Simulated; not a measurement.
# GaHGeCa, PBE: a self-consistent calculation at fixed positions

Program: an electronic-structure code (development build), plane waves with its own PAW datasets. The cell is strained, with displaced atoms. It was generated, and needn't be a real material.

## Input

Lengths are in Å, energies in eV and positions fractional. Keys for the starting density, mixing and convergence are left out.

```yaml
crystal:
  lattice:
    - [2.103252, 3.629821, -0.025679]
    - [-2.086144, 3.619944, -0.030868]
    - [0.005999, -0.037749, 4.917432]
  atoms:
    - { symbol: Ga, position: [0.690141, 0.671897, 0.56027] }
    - { symbol: H, position: [0.68008, 0.681082, 0.928039] }
    - { symbol: Ge, position: [0.328523, 0.34306, 0.399587] }
    - { symbol: Ca, position: [0.019253, 0.992734, 0.998769] }
kpoints:
  mp_grid: { grid: [5, 5, 4], shift: [0.5, 0.0, 0.5] }
magnetization:
  spin_polarized: true
scf:
  occupations: { method: methfessel_paxton, width: 0.0954 }
hamiltonian:
  pseudopotentials: { kind: paw }
  xc: pbe
basis:
  ecutwfc: 420
```

## Result

- Free energy: -9912.3736 eV per cell, -2478.0934 eV per atom (its zero depends on the PAW datasets)
- Energy extrapolated to zero smearing: -9912.3736 eV per cell
- Valence electrons: 38
- k-points at the start of the run: 50
- Spin: collinear, with every site's spin moment under 0.01 μB

Electrons near each atom are the smooth valence density's integral over a sphere (radii in Å: Ga 1.40, H 0.66, Ge 1.40, Ca 1.40). The spheres may overlap, only waves up to 11 Å⁻¹ are summed, and the values aren't ionic charges.

| Atom | Electrons |
|---|---|
| Ga 1 | 12.18 |
| H 2 | 0.66 |
| Ge 3 | 13.05 |
| Ca 4 | 8.41 |

Long-wave Fourier components of the smooth valence density, as its integral over the cell times exp(-iG·r), in electrons:

| h k l | d, Å | Re | Im |
|---|---|---|---|
| 0 0 1 | 4.917 | -11.6 | -2.55 |
| 1 0 0 | 3.635 | -2.74 | -0.27 |
| 1 1 0 | 3.624 | -5.67 | 0.79 |
| 0 1 0 | 3.620 | -4.57 | 0.84 |
| 1 1 -1 | 2.939 | 6.35 | -1.71 |
| 1 0 -1 | 2.931 | 20.2 | -2.42 |
| 0 1 -1 | 2.929 | 21.3 | -1.57 |
| 1 0 1 | 2.915 | 3.51 | 0.32 |
| 0 1 1 | 2.901 | 5.41 | 1.37 |
| 1 1 1 | 2.896 | 21.6 | -0.94 |
| 0 0 2 | 2.458 | 13.5 | 3.08 |
| 2 1 0 | 2.097 | 18.6 | -3.19 |
| 1 -1 0 | 2.095 | 18.9 | -0.76 |
| 1 2 0 | 2.089 | 18.7 | -2.44 |

This state isn't known to be the ground state.
